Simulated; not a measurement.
# Co2Si2La2, r2SCAN: a self-consistent calculation at fixed positions

Program: an electronic-structure code (development build), plane waves with its own PAW datasets. The cell is a known structure type with other elements put in, at an estimated volume. It was generated, and needn't be a real material.

## Input

Lengths are in Å, energies in eV and positions fractional. Keys for the starting density, mixing and convergence are left out.

```yaml
crystal:
  lattice:
    - [2.103567, 3.643483, 0.0]
    - [-2.103567, 3.643483, 0.0]
    - [0.0, 0.0, 8.426003]
  atoms:
    - { symbol: Co, position: [0.3333, 0.3334, 0.25] }
    - { symbol: Co, position: [0.6666, 0.6667, 0.75] }
    - { symbol: Si, position: [0.3333, 0.3334, 0.75] }
    - { symbol: Si, position: [0.6666, 0.6667, 0.25] }
    - { symbol: La, position: [0.0, 0.0, 0.0] }
    - { symbol: La, position: [0.0, 0.0, 0.5] }
kpoints:
  mp_grid: { grid: [5, 5, 2], shift: [0.0, 0.0, 0.5] }
magnetization:
  spin_polarized: false
scf:
  occupations: { method: fermi_dirac }
  lower_state_search: "off"
hamiltonian:
  pseudopotentials: { kind: paw }
  xc: r2scan
basis:
  ecutwfc: 500
```

## Result

- Free energy: -24073.1518 eV per cell, -4012.1920 eV per atom (its zero depends on the PAW datasets)
- Energy extrapolated to zero smearing: -24073.0224 eV per cell
- Valence electrons: 64
- k-points at the start of the run: 9
- Spin: not polarised

Electrons near each atom are the smooth valence density's integral over a sphere (radii in Å: Co 1.39, Si 1.40, La 1.40). The spheres may overlap, only waves up to 11 Å⁻¹ are summed, and the values aren't ionic charges.

| Atom | Electrons |
|---|---|
| Co 1 | 16.70 |
| Co 2 | 16.70 |
| Si 3 | 3.45 |
| Si 4 | 3.45 |
| La 5 | 8.17 |
| La 6 | 8.17 |

Long-wave Fourier components of the smooth valence density, as the integral over the cell of the density times exp(-iG·r), in electrons:

| h k l | d, Å | Re | Im |
|---|---|---|---|
| 0 0 2 | 4.213 | -20.9 | 0.00 |
| 0 1 0 | 3.643 | -4.88 | 0.00 |
| 1 0 0 | 3.643 | -4.88 | 0.00 |
| 1 1 0 | 3.643 | -4.88 | 0.00 |
| 0 1 1 | 3.344 | -20.6 | 0.01 |
| 0 1 -1 | 3.344 | 20.6 | -0.01 |
| 1 0 1 | 3.344 | -20.6 | -0.01 |
| 1 0 -1 | 3.344 | 20.6 | 0.01 |
| 1 1 1 | 3.344 | 20.6 | 0.00 |
| 1 1 -1 | 3.344 | -20.6 | 0.00 |
| 0 1 2 | 2.756 | 19.6 | 0.00 |
| 0 1 -2 | 2.756 | 19.6 | 0.00 |
| 1 0 2 | 2.756 | 19.6 | 0.00 |
| 1 0 -2 | 2.756 | 19.6 | 0.00 |

This state isn't known to be the ground state. Spin polarisation was switched off, and a magnetic state may lie much lower.
